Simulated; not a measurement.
# Zn5Y, a composed functional: a self-consistent calculation at fixed positions

Program: an electronic-structure code (development build), plane waves with its own PAW datasets. The cell is disordered. It was generated, and needn't be a real material.

## Input

Lengths are in Å, energies in eV and positions fractional. Keys for the starting density, mixing and convergence are left out.

```yaml
crystal:
  lattice:
    - [5.037652, -0.259846, 0.728694]
    - [0.603738, 4.123428, -0.342203]
    - [0.426351, -0.390801, 5.594825]
  atoms:
    - { symbol: Zn, position: [0.615781, 0.924056, 0.889388] }
    - { symbol: Zn, position: [0.474161, 0.378631, 0.687328] }
    - { symbol: Zn, position: [0.213759, 0.896267, 0.678866] }
    - { symbol: Zn, position: [0.94573, 0.427022, 0.737118] }
    - { symbol: Zn, position: [0.404268, 0.639918, 0.235557] }
    - { symbol: "Y", position: [0.990645, 0.188496, 0.203984] }
kpoints:
  mp_grid: { grid: [4, 5, 4], shift: [0.0, 0.5, 0.5] }
magnetization:
  spin_polarized: false
scf:
  occupations: { method: fermi_dirac }
  lower_state_search: "off"
hamiltonian:
  pseudopotentials: { kind: paw }
  xc: { exchange: r2scan, correlation: pbe }
basis:
  ecutwfc: 500
```

## Result

- Free energy: -20484.5028 eV per cell, -3414.0838 eV per atom (its zero depends on the PAW datasets)
- Energy extrapolated to zero smearing: -20484.4673 eV per cell
- Valence electrons: 71
- k-points at the start of the run: 40
- Spin: not polarised

Electrons near each atom are the smooth valence density's integral over a sphere (radii in Å: Zn 1.40, Y 1.40). The spheres may overlap, only waves up to 11 Å⁻¹ are summed, and the values aren't ionic charges.

| Atom | Electrons |
|---|---|
| Zn 1 | 11.40 |
| Zn 2 | 11.44 |
| Zn 3 | 11.54 |
| Zn 4 | 11.47 |
| Zn 5 | 11.22 |
| Y 6 | 8.75 |

Long-wave Fourier components of the smooth valence density, as its integral over the cell times exp(-iG·r), in electrons:

| h k l | d, Å | Re | Im |
|---|---|---|---|
| 0 0 1 | 5.414 | 1.98 | 18.1 |
| 1 0 0 | 4.938 | -6.51 | -6.84 |
| 1 0 1 | 4.168 | -4.89 | 8.02 |
| 0 1 0 | 4.113 | -2.94 | 0.40 |
| 0 1 -1 | 3.564 | 2.73 | 1.56 |
| 1 1 0 | 3.357 | 8.49 | -10.5 |
| 1 0 -1 | 3.284 | 0.07 | 8.49 |
| 0 1 1 | 3.047 | 9.90 | 3.69 |
| 1 -1 0 | 2.995 | -5.54 | 9.65 |
| 1 -1 1 | 2.968 | 16.0 | 4.02 |
| 1 1 1 | 2.889 | -12.2 | -10.1 |
| 1 1 -1 | 2.817 | -5.78 | 10.6 |
| 0 0 2 | 2.707 | -28.5 | -9.22 |
| 1 0 2 | 2.651 | -13.4 | 4.23 |

This state isn't known to be the ground state.
